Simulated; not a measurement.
# H4Br2MgS, revPBE: a self-consistent calculation at fixed positions

Program: an electronic-structure code (development build), plane waves with its own PAW datasets. The cell is a stack of two films. It was generated, and needn't be a real material.

## Input

Lengths are in Å, energies in eV and positions fractional. Keys for the starting density, mixing and convergence are left out.

```yaml
crystal:
  lattice:
    - [4.767746, -0.001601, -0.004692]
    - [0.001132, -3.389922, 0.001889]
    - [-0.005606, -0.003192, 5.724298]
  atoms:
    - { symbol: H, position: [0.83954, 0.866843, 0.115602] }
    - { symbol: H, position: [0.345338, 0.356611, 0.383474] }
    - { symbol: H, position: [0.360846, 0.874487, 0.126971] }
    - { symbol: H, position: [0.85068, 0.365412, 0.376831] }
    - { symbol: Br, position: [0.598249, 0.358044, 0.116294] }
    - { symbol: Br, position: [0.102934, 0.84501, 0.373968] }
    - { symbol: Mg, position: [0.947811, 0.757287, 0.773151] }
    - { symbol: S, position: [0.452547, 0.765201, 0.772953] }
kpoints:
  mp_grid: { grid: [4, 5, 3], shift: [0.5, 0.0, 0.0] }
magnetization:
  spin_polarized: false
scf:
  occupations: { method: fermi_dirac, width: 0.1203 }
  lower_state_search: "off"
hamiltonian:
  pseudopotentials: { kind: paw }
  xc: revpbe
basis:
  ecutwfc: 420
```

## Result

- Free energy: -8461.7878 eV per cell, -1057.7235 eV per atom (its zero depends on the PAW datasets)
- Energy extrapolated to zero smearing: -8461.7226 eV per cell
- Valence electrons: 34
- k-points at the start of the run: 30
- Spin: not polarised

Electrons near each atom are the smooth valence density's integral over a sphere (radii in Å: H 0.66, Br 1.40, Mg 1.40, S 1.32). The spheres may overlap, only waves up to 11 Å⁻¹ are summed, and the values aren't ionic charges.

| Atom | Electrons |
|---|---|
| H 1 | 0.62 |
| H 2 | 0.56 |
| H 3 | 0.58 |
| H 4 | 0.58 |
| Br 5 | 6.26 |
| Br 6 | 6.27 |
| Mg 7 | 9.18 |
| S 8 | 5.40 |

Long-wave Fourier components of the smooth valence density, as its integral over the cell times exp(-iG·r), in electrons:

| h k l | d, Å | Re | Im |
|---|---|---|---|
| 0 0 1 | 5.724 | 2.12 | 3.59 |
| 1 0 0 | 4.768 | 3.46 | 1.35 |
| 1 0 -1 | 3.667 | -2.39 | -0.12 |
| 1 0 1 | 3.660 | -5.32 | 7.27 |
| 0 1 0 | 3.390 | 0.52 | 10.8 |
| 0 1 1 | 2.918 | -10.2 | 0.28 |
| 0 1 -1 | 2.915 | 8.35 | -0.87 |
| 0 0 2 | 2.862 | -8.56 | 2.67 |
| 1 1 0 | 2.764 | 2.94 | 5.83 |
| 1 -1 0 | 2.762 | 1.73 | -9.03 |
| 1 -1 -1 | 2.490 | -1.48 | -2.37 |
| 1 1 -1 | 2.489 | 3.65 | 4.39 |
| 1 1 1 | 2.489 | -4.07 | -3.11 |
| 1 -1 1 | 2.486 | 2.35 | 1.07 |

This state isn't known to be the ground state.
